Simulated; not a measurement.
# Y2Cl6, PBE: a self-consistent calculation at fixed positions

Program: an electronic-structure code (development build), plane waves with its own PAW datasets. The cell is a known structure type with other elements put in, at an estimated volume. It was generated, and needn't be a real material.

## Input

Lengths are in Å, energies in eV and positions fractional. Keys for the starting density, mixing and convergence are left out.

```yaml
crystal:
  lattice:
    - [7.358529, 0.0, 0.0]
    - [-3.679265, 6.372676, 0.0]
    - [0.0, 0.0, 4.22567]
  atoms:
    - { symbol: "Y", position: [0.3333, 0.6667, 0.25] }
    - { symbol: "Y", position: [0.6666, 0.3333, 0.75] }
    - { symbol: Cl, position: [0.375, 0.292, 0.25] }
    - { symbol: Cl, position: [0.083, 0.375, 0.75] }
    - { symbol: Cl, position: [0.708, 0.083, 0.25] }
    - { symbol: Cl, position: [0.625, 0.708, 0.75] }
    - { symbol: Cl, position: [0.917, 0.625, 0.25] }
    - { symbol: Cl, position: [0.292, 0.917, 0.75] }
kpoints:
  mp_grid: { grid: [3, 3, 4], shift: [0.0, 0.0, 0.5] }
magnetization:
  spin_polarized: false
scf:
  occupations: { method: fermi_dirac, width: 0.066 }
  lower_state_search: "off"
hamiltonian:
  pseudopotentials: { kind: paw }
  xc: pbe
basis:
  ecutwfc: 420
```

## Result

- Free energy: -14191.9575 eV per cell, -1773.9947 eV per atom (its zero depends on the PAW datasets)
- Energy extrapolated to zero smearing: -14191.9575 eV per cell
- Valence electrons: 64
- k-points at the start of the run: 10
- Spin: not polarised

Electrons near each atom are the smooth valence density's integral over a sphere (radii in Å: Y 1.40, Cl 1.28). The spheres may overlap, only waves up to 11 Å⁻¹ are summed, and the values aren't ionic charges.

| Atom | Electrons |
|---|---|
| Y 1 | 8.58 |
| Y 2 | 8.58 |
| Cl 3 | 6.22 |
| Cl 4 | 6.22 |
| Cl 5 | 6.22 |
| Cl 6 | 6.22 |
| Cl 7 | 6.22 |
| Cl 8 | 6.22 |

Long-wave Fourier components of the smooth valence density, as the integral over the cell of the density times exp(-iG·r), in electrons:

| h k l | d, Å | Re | Im |
|---|---|---|---|
| 0 1 0 | 6.373 | -9.92 | 0.00 |
| 1 -1 0 | 6.373 | -9.92 | 0.00 |
| 1 0 0 | 6.373 | -9.92 | 0.00 |
| 1 -2 0 | 3.679 | 1.85 | 0.00 |
| 1 1 0 | 3.679 | 1.85 | 0.00 |
| 2 -1 0 | 3.679 | 1.85 | 0.01 |
| 0 1 1 | 3.522 | 3.91 | 0.00 |
| 0 1 -1 | 3.522 | -3.91 | 0.00 |
| 1 -1 1 | 3.522 | 3.91 | 0.00 |
| 1 -1 -1 | 3.522 | -3.91 | 0.00 |
| 1 0 1 | 3.522 | -3.91 | 0.00 |
| 1 0 -1 | 3.522 | 3.91 | 0.00 |
| 0 2 0 | 3.186 | -8.04 | 0.00 |
| 2 -2 0 | 3.186 | -8.03 | 0.00 |

This state isn't known to be the ground state.
